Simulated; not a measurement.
# TiRb2Cl6, r2SCAN: a self-consistent calculation at fixed positions

Program: an electronic-structure code (development build), plane waves with its own PAW datasets. The cell is a known structure type with other elements put in, at an estimated volume. It was generated, and needn't be a real material.

## Input

Lengths are in Å, energies in eV and positions fractional. Keys for the starting density, mixing and convergence are left out.

```yaml
crystal:
  lattice:
    - [0.0, 5.118903, 5.118903]
    - [5.118903, 0.0, 5.118903]
    - [5.118903, 5.118903, 0.0]
  atoms:
    - { symbol: Ti, position: [0.0, 0.0, 0.0] }
    - { symbol: Rb, position: [0.25, 0.25, 0.25] }
    - { symbol: Rb, position: [0.75, 0.75, 0.75] }
    - { symbol: Cl, position: [0.77, 0.23, 0.23] }
    - { symbol: Cl, position: [0.23, 0.77, 0.23] }
    - { symbol: Cl, position: [0.23, 0.77, 0.77] }
    - { symbol: Cl, position: [0.77, 0.23, 0.77] }
    - { symbol: Cl, position: [0.23, 0.23, 0.77] }
    - { symbol: Cl, position: [0.77, 0.77, 0.23] }
kpoints:
  mp_grid: { grid: [3, 3, 3], shift: [0.0, 0.0, 0.0] }
magnetization:
  spin_polarized: false
scf:
  occupations: { method: fermi_dirac }
  lower_state_search: "off"
hamiltonian:
  pseudopotentials: { kind: paw }
  xc: r2scan
basis:
  ecutwfc: 500
```

## Result

- Free energy: -15580.5027 eV per cell, -1731.1670 eV per atom (its zero depends on the PAW datasets)
- Energy extrapolated to zero smearing: -15580.5027 eV per cell
- Valence electrons: 72
- k-points at the start of the run: 4
- Spin: not polarised

Electrons near each atom are the smooth valence density's integral over a sphere (radii in Å: Ti 1.40, Rb 1.40, Cl 1.28). The spheres may overlap, only waves up to 11 Å⁻¹ are summed, and the values aren't ionic charges.

| Atom | Electrons |
|---|---|
| Ti 1 | 10.97 |
| Rb 2 | 7.43 |
| Rb 3 | 7.43 |
| Cl 4 | 6.24 |
| Cl 5 | 6.24 |
| Cl 6 | 6.24 |
| Cl 7 | 6.24 |
| Cl 8 | 6.24 |
| Cl 9 | 6.24 |

Long-wave Fourier components of the smooth valence density, as its integral over the cell times exp(-iG·r), in electrons:

| h k l | d, Å | Re | Im |
|---|---|---|---|
| 0 0 1 | 5.911 | 14.5 | 0.00 |
| 0 1 0 | 5.911 | 14.5 | 0.00 |
| 1 0 0 | 5.911 | 14.5 | 0.00 |
| 1 1 1 | 5.911 | 14.5 | 0.00 |
| 0 1 1 | 5.119 | 8.04 | 0.00 |
| 1 0 1 | 5.119 | 8.04 | 0.00 |
| 1 1 0 | 5.119 | 8.04 | 0.00 |
| 1 2 1 | 3.620 | 10.0 | 0.00 |
| 2 1 1 | 3.620 | 10.0 | 0.00 |
| 0 1 -1 | 3.620 | 10.0 | 0.00 |
| 1 0 -1 | 3.620 | 10.0 | 0.00 |
| 1 1 2 | 3.620 | 10.0 | 0.00 |
| 1 -1 0 | 3.620 | 10.0 | 0.00 |
| 0 1 2 | 3.087 | 6.33 | 0.00 |

This state isn't known to be the ground state.
